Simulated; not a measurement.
# MgCl2O2H4N, Hartree-Fock: a self-consistent calculation at fixed positions

Program: an electronic-structure code (development build), plane waves with its own PAW datasets. The cell is a crystal's, with a point defect. It was generated, and needn't be a real material.

## Input

Lengths are in Å, energies in eV and positions fractional. Keys for the starting density, mixing and convergence are left out.

```yaml
crystal:
  lattice:
    - [3.759849, 4.372814, -0.013762]
    - [3.658617, -4.285109, -0.120223]
    - [0.609062, -0.038393, -3.562767]
  atoms:
    - { symbol: Mg, position: [0.00562, 0.975801, 0.002016] }
    - { symbol: Cl, position: [0.239156, 0.249977, 0.422458] }
    - { symbol: Cl, position: [0.755775, 0.745174, 0.55187] }
    - { symbol: O, position: [0.239068, 0.757883, 0.01216] }
    - { symbol: O, position: [0.79886, 0.246194, 0.028296] }
    - { symbol: H, position: [0.410801, 0.807424, 0.9683] }
    - { symbol: H, position: [0.208408, 0.596823, 0.040359] }
    - { symbol: H, position: [0.602095, 0.20174, 0.033741] }
    - { symbol: H, position: [0.780899, 0.41216, 0.971354] }
    - { symbol: "N", position: [0.177487, 0.604622, 0.542682] }
kpoints:
  mp_grid: { grid: [2, 2, 3], shift: [0, 0, 0] }
magnetization:
  spin_polarized: false
scf:
  occupations: { method: cold, width: 0.0123 }
hamiltonian:
  pseudopotentials: { kind: paw }
  xc: hf
basis:
  ecutwfc: 420
```

## Result

The hybrid ran on the mesh above. Its free energy and density were then corrected to a 3×3×5 mesh, by adding the change that a PBE run showed between the two meshes.

- Free energy: -5596.0119 eV per cell, -559.6012 eV per atom (its zero depends on the PAW datasets)
- Valence electrons: 45
- k-points at the start of the run: 8
- Spin: not polarised

Electrons near each atom are the smooth valence density's integral over a sphere (radii in Å: Mg 1.40, Cl 1.28, O 0.95, H 0.66, N 1.02). The spheres may overlap, only waves up to 11 Å⁻¹ are summed, and the values aren't ionic charges.

| Atom | Electrons |
|---|---|
| Mg 1 | 9.20 |
| Cl 2 | 6.32 |
| Cl 3 | 6.34 |
| O 4 | 6.20 |
| O 5 | 5.98 |
| H 6 | 1.01 |
| H 7 | 1.31 |
| H 8 | 0.73 |
| H 9 | 1.09 |
| N 10 | 4.33 |

Long-wave Fourier components of the smooth valence density, as its integral over the cell times exp(-iG·r), in electrons:

| h k l | d, Å | Re | Im |
|---|---|---|---|
| 1 0 0 | 5.652 | 12.4 | -4.32 |
| 0 1 0 | 5.500 | 4.39 | 4.01 |
| 1 -1 0 | 4.327 | 2.07 | 1.43 |
| 1 1 0 | 3.644 | 10.0 | 2.86 |
| 0 0 1 | 3.550 | 7.70 | -1.00 |
| 0 1 1 | 3.223 | 5.59 | -2.18 |
| 1 0 1 | 3.196 | 4.76 | 2.11 |
| 1 0 -1 | 2.847 | 7.92 | 1.93 |
| 2 0 0 | 2.826 | -9.83 | -1.04 |
| 1 1 1 | 2.820 | 20.4 | -3.66 |
| 0 1 -1 | 2.790 | 12.5 | -0.09 |
| 1 -1 -1 | 2.780 | -5.88 | -1.55 |
| 0 2 0 | 2.750 | -7.96 | -0.91 |
| 1 -1 1 | 2.711 | -5.73 | -1.90 |

This state isn't known to be the ground state.
